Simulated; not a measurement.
# Er2S4Tl2, LDA: a self-consistent calculation at fixed positions

Program: an electronic-structure code (development build), plane waves with its own PAW datasets. The cell is a slab in vacuum. It was generated, and needn't be a real material.

## Input

Lengths are in Å, energies in eV and positions fractional. Keys for the starting density, mixing and convergence are left out.

```yaml
crystal:
  lattice:
    - [7.924895, 0.0, 0.0]
    - [-0.949939, 3.942938, 0.0]
    - [0.0, 0.0, 15.225643]
  atoms:
    - { symbol: Er, position: [0.961116, 0.266446, 0.141848] }
    - { symbol: Er, position: [0.900736, 0.78086, 0.363034] }
    - { symbol: S, position: [0.763946, 0.736294, 0.213084] }
    - { symbol: S, position: [0.682484, 0.154032, 0.424286] }
    - { symbol: S, position: [0.165538, 0.888804, 0.073963] }
    - { symbol: S, position: [0.122297, 0.389712, 0.307104] }
    - { symbol: Tl, position: [0.502742, 0.56062, 0.021997] }
    - { symbol: Tl, position: [0.431035, 0.033912, 0.254944] }
kpoints:
  mp_grid: { grid: [3, 5, 1], shift: [0.0, 0.0, 0.0] }
magnetization:
  spin_polarized: false
scf:
  occupations: { method: fermi_dirac, width: 0.0153 }
  lower_state_search: "off"
hamiltonian:
  pseudopotentials: { kind: paw }
  xc: lda
basis:
  ecutwfc: 420
```

## Result

- Free energy: -49500.6443 eV per cell, -6187.5805 eV per atom (its zero depends on the PAW datasets)
- Energy extrapolated to zero smearing: -49500.6069 eV per cell
- Valence electrons: 94
- k-points at the start of the run: 8
- Spin: not polarised

Electrons near each atom are the smooth valence density's integral over a sphere (radii in Å: Er 1.40, S 1.32, Tl 1.40). The spheres may overlap, only waves up to 11 Å⁻¹ are summed, and the values aren't ionic charges.

| Atom | Electrons |
|---|---|
| Er 1 | 19.98 |
| Er 2 | 19.99 |
| S 3 | 5.33 |
| S 4 | 5.09 |
| S 5 | 5.15 |
| S 6 | 5.21 |
| Tl 7 | 11.09 |
| Tl 8 | 11.12 |

Long-wave Fourier components of the smooth valence density, as the integral over the cell of the density times exp(-iG·r), in electrons:

| h k l | d, Å | Re | Im |
|---|---|---|---|
| 0 0 1 | 15.226 | 10.8 | -63.9 |
| 1 0 0 | 7.705 | 18.9 | 13.8 |
| 0 0 2 | 7.613 | -10.3 | -1.08 |
| 1 0 1 | 6.874 | 3.78 | -29.8 |
| 1 0 -1 | 6.874 | -15.5 | 9.38 |
| 1 0 2 | 5.415 | -18.1 | -1.84 |
| 1 0 -2 | 5.415 | -0.77 | 2.05 |
| 0 0 3 | 5.075 | 10.5 | -15.4 |
| 1 0 3 | 4.238 | 0.33 | -19.9 |
| 1 0 -3 | 4.238 | -18.7 | 16.6 |
| 0 1 0 | 3.943 | 3.81 | 1.86 |
| 1 -1 0 | 3.900 | 6.66 | 2.19 |
| 2 0 0 | 3.852 | 26.2 | 20.7 |
| 0 1 1 | 3.817 | -10.4 | -18.7 |

This state isn't known to be the ground state. Spin polarisation was switched off, and a magnetic state may lie much lower.
